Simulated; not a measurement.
# HoVF3, PBE +U: a self-consistent calculation at fixed positions

Program: an electronic-structure code (development build), plane waves with its own PAW datasets. The cell is a known structure type with other elements put in, at an estimated volume. It was generated, and needn't be a real material.

## Input

Lengths are in Å, energies in eV and positions fractional. Keys for the starting density, mixing and convergence are left out.

```yaml
crystal:
  lattice:
    - [3.90875423, 0.0, 0.0]
    - [0.0, 3.90875423, 0.0]
    - [0.0, 0.0, 3.90875423]
  symmetry: { detect: false, time_reversal: true }
  atoms:
    - { symbol: Ho, position: [0.5, 0.5, 0.5], spin: 4.0 }
    - { symbol: V, position: [0.0, 0.0, 0.0], spin: 2.0 }
    - { symbol: F, position: [0.5, 0.0, 0.0] }
    - { symbol: F, position: [0.0, 0.5, 0.0] }
    - { symbol: F, position: [0.0, 0.0, 0.5] }
kpoints:
  mp_grid: { grid: [5, 5, 5], shift: [0.0, 0.0, 0.0] }
magnetization:
  spin_polarized: true
scf:
  occupations: { method: fermi_dirac }
  lower_state_search: "off"
hamiltonian:
  pseudopotentials: { kind: paw }
  xc: pbe
  hubbard:
    projectors: all-electron-ortho-atomic
    sites:
      - { l: f, u_eff: 7.43, site: 0 }
      - { l: d, u_eff: 5.22, site: 1 }
      - { l: p, u_eff: 0.0, site: 2 }
      - { l: p, u_eff: 0.0, site: 3 }
      - { l: p, u_eff: 0.0, site: 4 }
    v: [{ species: [Ho, F], l: [f, p], v: 1.19, r_cut: 3.317 }]
basis:
  ecutwfc: 420
```

## Result

- Free energy: -16656.2056 eV per cell, -3331.2411 eV per atom (its zero depends on the PAW datasets)
- Energy extrapolated to zero smearing: -16656.1805 eV per cell
- Valence electrons: 55
- k-points at the start of the run: 63
- Spin: collinear
- Total spin moment of the cell: about 6.4 μB

Electrons near each atom are the smooth valence density's integral over a sphere (radii in Å: Ho 1.40, V 1.40, F 0.96). The spheres may overlap, only waves up to 11 Å⁻¹ are summed, and the values aren't ionic charges. The spin moments are the program's own, from other spheres that don't overlap.

| Atom | Electrons | Spin moment, μB |
|---|---|---|
| Ho 1 | 19.07 | 3.11 |
| V 2 | 13.14 | 2.14 |
| F 3 | 6.81 | 0.04 |
| F 4 | 6.82 | 0.04 |
| F 5 | 6.81 | 0.04 |

Long-wave Fourier components of the smooth valence density, as its integral over the cell times exp(-iG·r), in electrons:

| h k l | d, Å | Re | Im |
|---|---|---|---|
| 0 0 1 | 3.909 | -0.12 | 0.00 |
| 0 1 0 | 3.909 | -0.12 | 0.00 |
| 1 0 0 | 3.909 | -0.12 | 0.00 |
| 0 1 1 | 2.764 | 15.7 | 0.00 |
| 0 1 -1 | 2.764 | 15.7 | 0.00 |
| 1 0 1 | 2.764 | 15.7 | 0.00 |
| 1 0 -1 | 2.764 | 15.7 | 0.00 |
| 1 1 0 | 2.764 | 15.7 | 0.00 |
| 1 -1 0 | 2.764 | 15.7 | 0.00 |
| 1 1 1 | 2.257 | -17.7 | 0.00 |
| 1 1 -1 | 2.257 | -17.7 | 0.00 |
| 1 -1 1 | 2.257 | -17.7 | 0.00 |
| 1 -1 -1 | 2.257 | -17.7 | 0.00 |
| 0 0 2 | 1.954 | 26.7 | 0.00 |

This state isn't known to be the ground state. An open f shell has many self-consistent states, and a run often ends in a higher one.
